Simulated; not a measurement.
# Si2Ba2Zn2, r2SCAN: a self-consistent calculation at fixed positions

Program: an electronic-structure code (development build), plane waves with its own PAW datasets. The cell is a known structure type with other elements put in, at an estimated volume. It was generated, and needn't be a real material.

## Input

Lengths are in Å, energies in eV and positions fractional. Keys for the starting density, mixing and convergence are left out.

```yaml
crystal:
  lattice:
    - [4.397052, 0.0, 0.0]
    - [-2.198526, 3.807963, 0.0]
    - [0.0, 0.0, 9.525137]
  atoms:
    - { symbol: Si, position: [0.3333, 0.6667, 0.25] }
    - { symbol: Si, position: [0.6666, 0.3333, 0.75] }
    - { symbol: Ba, position: [0.0, 0.0, 0.0] }
    - { symbol: Ba, position: [0.0, 0.0, 0.5] }
    - { symbol: Zn, position: [0.3333, 0.6667, 0.75] }
    - { symbol: Zn, position: [0.6666, 0.3333, 0.25] }
kpoints:
  mp_grid: { grid: [5, 5, 2], shift: [0.0, 0.0, 0.5] }
magnetization:
  spin_polarized: false
scf:
  occupations: { method: fermi_dirac }
  lower_state_search: "off"
hamiltonian:
  pseudopotentials: { kind: paw }
  xc: r2scan
basis:
  ecutwfc: 500
```

## Result

- Free energy: -19861.1374 eV per cell, -3310.1896 eV per atom (its zero depends on the PAW datasets)
- Energy extrapolated to zero smearing: -19861.1095 eV per cell
- Valence electrons: 52
- k-points at the start of the run: 9
- Spin: not polarised

Electrons near each atom are the smooth valence density's integral over a sphere (radii in Å: Si 1.40, Ba 1.40, Zn 1.40). The spheres may overlap, only waves up to 11 Å⁻¹ are summed, and the values aren't ionic charges.

| Atom | Electrons |
|---|---|
| Si 1 | 3.25 |
| Si 2 | 3.25 |
| Ba 3 | 7.39 |
| Ba 4 | 7.39 |
| Zn 5 | 11.34 |
| Zn 6 | 11.34 |

Long-wave Fourier components of the smooth valence density, as its integral over the cell times exp(-iG·r), in electrons:

| h k l | d, Å | Re | Im |
|---|---|---|---|
| 0 0 2 | 4.763 | -13.3 | 0.00 |
| 0 1 0 | 3.808 | -1.59 | 0.00 |
| 1 0 0 | 3.808 | -1.60 | 0.00 |
| 1 -1 0 | 3.808 | -1.60 | 0.00 |
| 0 1 1 | 3.536 | -12.9 | 0.00 |
| 0 1 -1 | 3.536 | 12.9 | 0.00 |
| 1 0 1 | 3.536 | 12.9 | 0.00 |
| 1 0 -1 | 3.536 | -12.9 | 0.00 |
| 1 -1 1 | 3.536 | -12.9 | 0.00 |
| 1 -1 -1 | 3.536 | 12.9 | 0.00 |
| 0 1 2 | 2.974 | 16.2 | 0.00 |
| 0 1 -2 | 2.974 | 16.2 | 0.00 |
| 1 0 2 | 2.974 | 16.2 | 0.00 |
| 1 0 -2 | 2.974 | 16.2 | 0.00 |

This state isn't known to be the ground state.
